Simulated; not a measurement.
# P2Se7DyCs, r2SCAN +U: a self-consistent calculation at fixed positions

Program: an electronic-structure code (development build), plane waves with its own PAW datasets. The cell is a known structure type with other elements put in, at an estimated volume. It was generated, and needn't be a real material.

## Input

Lengths are in Å, energies in eV and positions fractional. Keys for the starting density, mixing and convergence are left out.

```yaml
crystal:
  lattice:
    - [4.582132, 5.070446, 0.0]
    - [4.582132, -5.070446, 0.0]
    - [1.018841, 0.0, -7.096589]
  atoms:
    - { symbol: P, position: [0.9455, 0.6605, 0.5806] }
    - { symbol: P, position: [0.3395, 0.0545, 0.4194] }
    - { symbol: Se, position: [0.6826, 0.6338, 0.7743] }
    - { symbol: Se, position: [0.3662, 0.3174, 0.2257] }
    - { symbol: Se, position: [0.8561, 0.5295, 0.3352] }
    - { symbol: Se, position: [0.4705, 0.1439, 0.6648] }
    - { symbol: Se, position: [0.1842, 0.5564, 0.7199] }
    - { symbol: Se, position: [0.4436, 0.8158, 0.2801] }
    - { symbol: Se, position: [0.0068, 0.9932, 0.5] }
    - { symbol: Dy, position: [0.4975, 0.5025, 0.5] }
    - { symbol: Cs, position: [0.89532, 0.10468, 0.0] }
kpoints:
  mp_grid: { grid: [3, 3, 3], shift: [0.0, 0.0, 0.5] }
magnetization:
  spin_polarized: false
scf:
  occupations: { method: gaussian, width: 0.1776 }
hamiltonian:
  pseudopotentials: { kind: paw }
  xc: r2scan
  hubbard:
    projectors: all-electron-ortho-atomic
    sites: [{ species: P, l: p, u_eff: 1.78 }]
basis:
  ecutwfc: 500
```

## Result

- Free energy: -56169.3551 eV per cell, -5106.3050 eV per atom (its zero depends on the PAW datasets)
- Energy extrapolated to zero smearing: -56169.2663 eV per cell
- Valence electrons: 151
- k-points at the start of the run: 10
- Spin: not polarised

Electrons near each atom are the smooth valence density's integral over a sphere (radii in Å: P 1.39, Se 1.40, Dy 1.40, Cs 1.40). The spheres may overlap, only waves up to 11 Å⁻¹ are summed, and the values aren't ionic charges.

| Atom | Electrons |
|---|---|
| P 1 | 5.24 |
| P 2 | 5.24 |
| Se 3 | 15.24 |
| Se 4 | 15.24 |
| Se 5 | 15.24 |
| Se 6 | 15.24 |
| Se 7 | 15.27 |
| Se 8 | 15.27 |
| Se 9 | 15.15 |
| Dy 10 | 18.23 |
| Cs 11 | 6.69 |

Eigenvalues of the Hubbard occupation matrices (for one spin):

- P 1 3p: 0.49 0.49 0.49
- P 2 3p: 0.49 0.49 0.49

Long-wave Fourier components of the smooth valence density, as its integral over the cell times exp(-iG·r), in electrons:

| h k l | d, Å | Re | Im |
|---|---|---|---|
| 0 0 1 | 7.097 | -48.9 | 0.00 |
| 0 1 0 | 6.761 | -25.1 | 5.96 |
| 1 0 0 | 6.761 | -25.1 | -5.96 |
| 0 1 1 | 5.177 | 2.73 | -10.3 |
| 1 0 1 | 5.177 | 2.73 | 10.3 |
| 1 -1 0 | 5.070 | 24.4 | -14.4 |
| 0 1 -1 | 4.655 | 12.6 | -0.08 |
| 1 0 -1 | 4.655 | 12.6 | 0.08 |
| 1 1 0 | 4.536 | -3.00 | 0.00 |
| 1 -1 1 | 4.126 | -12.6 | 16.8 |
| 1 -1 -1 | 4.126 | -12.6 | 16.8 |
| 1 1 1 | 4.095 | -28.9 | 0.00 |
| 1 1 -1 | 3.597 | 5.59 | 0.00 |
| 0 0 2 | 3.548 | -24.5 | 0.00 |

This state isn't known to be the ground state.
